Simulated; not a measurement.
# Tl2Ga2Se4, r2SCAN: a self-consistent calculation at fixed positions

Program: an electronic-structure code (development build), plane waves with its own PAW datasets. The cell is strained, with displaced atoms. It was generated, and needn't be a real material.

## Input

Lengths are in Å, energies in eV and positions fractional. Keys for the starting density, mixing and convergence are left out.

```yaml
crystal:
  lattice:
    - [0.027247, 0.076314, 6.472942]
    - [4.075264, -4.015547, 3.205683]
    - [4.017223, 3.984753, -3.17149]
  atoms:
    - { symbol: Tl, position: [0.268656, 0.984245, 0.017214] }
    - { symbol: Tl, position: [0.756928, 0.003285, 0.012897] }
    - { symbol: Ga, position: [0.729741, 0.515943, 0.500503] }
    - { symbol: Ga, position: [0.284568, 0.463302, 0.505652] }
    - { symbol: Se, position: [0.671414, 0.501066, 0.82084] }
    - { symbol: Se, position: [0.171743, 0.186229, 0.511238] }
    - { symbol: Se, position: [0.336246, 0.501646, 0.188935] }
    - { symbol: Se, position: [0.827572, 0.80334, 0.489566] }
kpoints:
  mp_grid: { grid: [4, 3, 3], shift: [0.0, 0.5, 0.0] }
magnetization:
  spin_polarized: false
scf:
  occupations: { method: methfessel_paxton, width: 0.0295 }
  lower_state_search: "off"
hamiltonian:
  pseudopotentials: { kind: paw }
  xc: r2scan
basis:
  ecutwfc: 500
```

## Result

- Free energy: -52415.1676 eV per cell, -6551.8960 eV per atom (its zero depends on the PAW datasets)
- Energy extrapolated to zero smearing: -52415.1676 eV per cell
- Valence electrons: 116
- k-points at the start of the run: 19
- Spin: not polarised

Electrons near each atom are the smooth valence density's integral over a sphere (radii in Å: Tl 1.40, Ga 1.40, Se 1.40). The spheres may overlap, only waves up to 11 Å⁻¹ are summed, and the values aren't ionic charges.

| Atom | Electrons |
|---|---|
| Tl 1 | 11.14 |
| Tl 2 | 11.13 |
| Ga 3 | 12.27 |
| Ga 4 | 12.21 |
| Se 5 | 15.13 |
| Se 6 | 15.11 |
| Se 7 | 15.15 |
| Se 8 | 15.09 |

Long-wave Fourier components of the smooth valence density, as its integral over the cell times exp(-iG·r), in electrons:

| h k l | d, Å | Re | Im |
|---|---|---|---|
| 0 1 0 | 5.738 | -19.6 | -0.05 |
| 0 0 1 | 5.694 | -18.8 | -1.82 |
| 1 0 0 | 5.109 | -5.20 | 0.60 |
| 1 1 0 | 5.075 | -3.79 | -1.11 |
| 1 0 -1 | 5.033 | 4.81 | -0.06 |
| 1 1 -1 | 4.992 | 1.14 | 0.69 |
| 0 1 1 | 4.046 | 20.4 | 0.10 |
| 0 1 -1 | 4.037 | 16.7 | 3.41 |
| 2 1 -1 | 3.236 | 12.2 | 0.81 |
| 1 -1 0 | 3.186 | 38.4 | -1.36 |
| 1 0 1 | 3.181 | -29.0 | 1.13 |
| 1 1 1 | 3.175 | 38.1 | -0.91 |
| 1 -1 -1 | 3.169 | -42.7 | 0.99 |
| 1 2 0 | 3.161 | -28.3 | -0.72 |

This state isn't known to be the ground state.
